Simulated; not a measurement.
# Sn3Rh3Lu3, a composed functional: a self-consistent calculation at fixed positions

Program: an electronic-structure code (development build), plane waves with its own PAW datasets. The cell is a known structure type with other elements put in, then strained and with its atoms displaced. It was generated, and needn't be a real material.

## Input

Lengths are in Å, energies in eV and positions fractional. Keys for the starting density, mixing and convergence are left out.

```yaml
crystal:
  lattice:
    - [3.83205, 6.621758, -0.005395]
    - [-3.80826, 6.608023, 0.017864]
    - [-0.011625, 0.003598, 3.795625]
  atoms:
    - { symbol: Sn, position: [0.717035, 0.243323, 0.529196] }
    - { symbol: Sn, position: [0.296023, 0.967225, 0.461237] }
    - { symbol: Sn, position: [0.025054, 0.714915, 0.508356] }
    - { symbol: Rh, position: [0.023202, 0.986437, 0.980883] }
    - { symbol: Lu, position: [0.413877, 0.585983, 0.960317] }
    - { symbol: Lu, position: [0.625125, 0.997004, 0.010912] }
    - { symbol: Lu, position: [0.982625, 0.40273, 0.999756] }
    - { symbol: Rh, position: [0.353391, 0.326933, 0.479987] }
    - { symbol: Rh, position: [0.655649, 0.681636, 0.464154] }
kpoints:
  mp_grid: { grid: [3, 3, 5], shift: [0.0, 0.5, 0.5] }
magnetization:
  spin_polarized: false
scf:
  occupations: { method: gaussian, width: 0.0918 }
  lower_state_search: "off"
hamiltonian:
  pseudopotentials: { kind: paw }
  xc:
    exchange: { pbe: { weight: 1.0, kappa: 0.886, mu: 0.2237 } }
    correlation: pbesol
basis:
  ecutwfc: 420
```

## Result

- Free energy: -81633.5610 eV per cell, -9070.3957 eV per atom (its zero depends on the PAW datasets)
- Energy extrapolated to zero smearing: -81633.5515 eV per cell
- Valence electrons: 168
- k-points at the start of the run: 23
- Spin: not polarised

Electrons near each atom are the smooth valence density's integral over a sphere (radii in Å: Sn 1.40, Rh 1.40, Lu 1.40). The spheres may overlap, only waves up to 11 Å⁻¹ are summed, and the values aren't ionic charges.

| Atom | Electrons |
|---|---|
| Sn 1 | 12.47 |
| Sn 2 | 12.42 |
| Sn 3 | 12.38 |
| Rh 4 | 16.32 |
| Lu 5 | 22.92 |
| Lu 6 | 22.92 |
| Lu 7 | 22.78 |
| Rh 8 | 16.33 |
| Rh 9 | 16.33 |

Long-wave Fourier components of the smooth valence density, as its integral over the cell times exp(-iG·r), in electrons:

| h k l | d, Å | Re | Im |
|---|---|---|---|
| 1 0 0 | 6.627 | -9.60 | 3.45 |
| 1 1 0 | 6.615 | 0.21 | 3.74 |
| 0 1 0 | 6.606 | -3.76 | 3.00 |
| 2 1 0 | 3.825 | -4.18 | -26.4 |
| 1 -1 0 | 3.820 | -1.60 | 18.2 |
| 1 2 0 | 3.813 | 6.49 | 18.4 |
| 0 0 1 | 3.796 | 16.2 | 0.50 |
| 2 0 0 | 3.313 | 22.7 | -2.59 |
| 2 2 0 | 3.307 | 10.1 | 4.44 |
| 0 2 0 | 3.303 | 21.3 | 3.43 |
| 0 1 1 | 3.300 | 3.26 | -5.87 |
| 1 0 -1 | 3.300 | 9.60 | 3.37 |
| 1 1 1 | 3.295 | 3.18 | 7.19 |
| 1 1 -1 | 3.289 | 9.03 | -13.7 |

This state isn't known to be the ground state.
